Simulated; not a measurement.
# In2Y2Ti2O, a composed functional: a self-consistent calculation at fixed positions

Program: an electronic-structure code (development build), plane waves with its own PAW datasets. The cell is a known structure type with other elements put in, then strained and with its atoms displaced. It was generated, and needn't be a real material.

## Input

Lengths are in Å, energies in eV and positions fractional. Keys for the starting density, mixing and convergence are left out.

```yaml
crystal:
  lattice:
    - [0.031355, 4.156628, -0.029159]
    - [4.183786, 0.031355, 0.076823]
    - [1.95441, 2.152125, -8.889742]
  atoms:
    - { symbol: In, position: [0.116634, 0.11441, 0.753891] }
    - { symbol: In, position: [0.880624, 0.877432, 0.246199] }
    - { symbol: "Y", position: [0.300927, 0.315137, 0.358082] }
    - { symbol: "Y", position: [0.696038, 0.682211, 0.630636] }
    - { symbol: Ti, position: [0.485631, 0.0059, 0.998421] }
    - { symbol: Ti, position: [0.987157, 0.504597, 0.998827] }
    - { symbol: O, position: [0.502675, 0.481756, 0.001882] }
kpoints:
  mp_grid: { grid: [5, 5, 2], shift: [0.0, 0.5, 0.5] }
magnetization:
  spin_polarized: false
scf:
  occupations: { method: fermi_dirac }
  lower_state_search: "off"
hamiltonian:
  pseudopotentials: { kind: paw }
  xc: { exchange: r2scan, correlation: pbe }
basis:
  ecutwfc: 500
```

## Result

- Free energy: -24523.0414 eV per cell, -3503.2916 eV per atom (its zero depends on the PAW datasets)
- Energy extrapolated to zero smearing: -24522.9512 eV per cell
- Valence electrons: 78
- k-points at the start of the run: 25
- Spin: not polarised

Electrons near each atom are the smooth valence density's integral over a sphere (radii in Å: In 1.40, Y 1.40, Ti 1.40, O 0.95). The spheres may overlap, only waves up to 11 Å⁻¹ are summed, and the values aren't ionic charges.

| Atom | Electrons |
|---|---|
| In 1 | 11.65 |
| In 2 | 11.67 |
| Y 3 | 8.75 |
| Y 4 | 8.73 |
| Ti 5 | 10.90 |
| Ti 6 | 10.90 |
| O 7 | 5.75 |

Long-wave Fourier components of the smooth valence density, as its integral over the cell times exp(-iG·r), in electrons:

| h k l | d, Å | Re | Im |
|---|---|---|---|
| 0 0 1 | 8.909 | 15.8 | -0.34 |
| 0 0 2 | 4.454 | 1.68 | 0.08 |
| 0 1 0 | 4.104 | 3.45 | -0.34 |
| 1 0 1 | 4.060 | 1.24 | -0.17 |
| 0 1 1 | 4.039 | 2.35 | -0.48 |
| 1 0 0 | 4.035 | 4.55 | 0.07 |
| 0 1 -1 | 3.478 | -4.51 | -1.31 |
| 1 0 2 | 3.428 | -5.00 | 0.93 |
| 1 0 -1 | 3.383 | -4.84 | -0.41 |
| 0 1 2 | 3.363 | -5.17 | 0.14 |
| 1 1 1 | 2.971 | 15.1 | 0.54 |
| 0 0 3 | 2.970 | 26.3 | 1.14 |
| 1 -1 0 | 2.925 | 15.0 | -2.52 |
| 1 1 0 | 2.831 | -15.4 | -0.39 |

This state isn't known to be the ground state.
